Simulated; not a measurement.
# Ga4Se4, HSE06: a self-consistent calculation at fixed positions

Program: an electronic-structure code (development build), plane waves with its own PAW datasets. The cell is strained, with displaced atoms. It was generated, and needn't be a real material.

## Input

Lengths are in Å, energies in eV and positions fractional. Keys for the starting density, mixing and convergence are left out.

```yaml
crystal:
  lattice:
    - [1.780621, 3.072058, -0.020215]
    - [-1.844542, 3.108963, -0.044297]
    - [0.102422, -0.158406, 15.498227]
  atoms:
    - { symbol: Ga, position: [0.03371, 0.972844, 0.075069] }
    - { symbol: Ga, position: [0.997688, 0.025355, 0.919218] }
    - { symbol: Se, position: [0.311289, 0.335422, 0.661156] }
    - { symbol: Se, position: [0.325115, 0.340335, 0.344941] }
    - { symbol: Se, position: [0.644989, 0.65954, 0.143772] }
    - { symbol: Se, position: [0.677491, 0.698027, 0.848168] }
    - { symbol: Ga, position: [0.644395, 0.693182, 0.584003] }
    - { symbol: Ga, position: [0.709891, 0.673501, 0.426456] }
kpoints:
  mp_grid: { grid: [4, 3, 1], shift: [0, 0, 0] }
magnetization:
  spin_polarized: false
scf:
  occupations: { method: fermi_dirac }
hamiltonian:
  pseudopotentials: { kind: paw }
  xc: hse06
total_charge: 1
basis:
  ecutwfc: 420
```

## Result

The hybrid ran on the mesh above. Its free energy and density were then corrected to a 6×6×2 mesh, by adding the change that a PBE run showed between the two meshes.

- Free energy: -37028.0362 eV per cell, -4628.5045 eV per atom (its zero depends on the PAW datasets)
- Valence electrons: 115
- k-points at the start of the run: 7
- Spin: not polarised

Electrons near each atom are the smooth valence density's integral over a sphere (radii in Å: Ga 1.40, Se 1.40). The spheres may overlap, only waves up to 11 Å⁻¹ are summed, and the values aren't ionic charges.

| Atom | Electrons |
|---|---|
| Ga 1 | 12.36 |
| Ga 2 | 12.30 |
| Se 3 | 15.07 |
| Se 4 | 15.06 |
| Se 5 | 15.21 |
| Se 6 | 15.15 |
| Ga 7 | 12.19 |
| Ga 8 | 12.14 |

Long-wave Fourier components of the smooth valence density, as its integral over the cell times exp(-iG·r), in electrons:

| h k l | d, Å | Re | Im |
|---|---|---|---|
| 0 0 1 | 15.495 | 1.73 | 1.94 |
| 0 0 2 | 7.747 | 6.19 | -0.34 |
| 0 0 3 | 5.165 | 1.79 | -3.20 |
| 0 0 4 | 3.874 | -53.2 | -0.33 |
| 0 1 0 | 3.154 | -10.6 | 18.1 |
| 0 1 -1 | 3.104 | 23.5 | 5.13 |
| 0 0 5 | 3.099 | -6.94 | -3.30 |
| 1 0 0 | 3.099 | -10.7 | 13.0 |
| 1 1 0 | 3.090 | -17.3 | -15.7 |
| 0 1 1 | 3.078 | 23.1 | 10.0 |
| 1 1 -1 | 3.042 | 25.9 | -6.56 |
| 1 0 1 | 3.039 | 19.6 | 6.86 |
| 1 0 -1 | 3.038 | 22.2 | 5.77 |
| 1 1 1 | 3.018 | 26.4 | -13.8 |

This state isn't known to be the ground state.
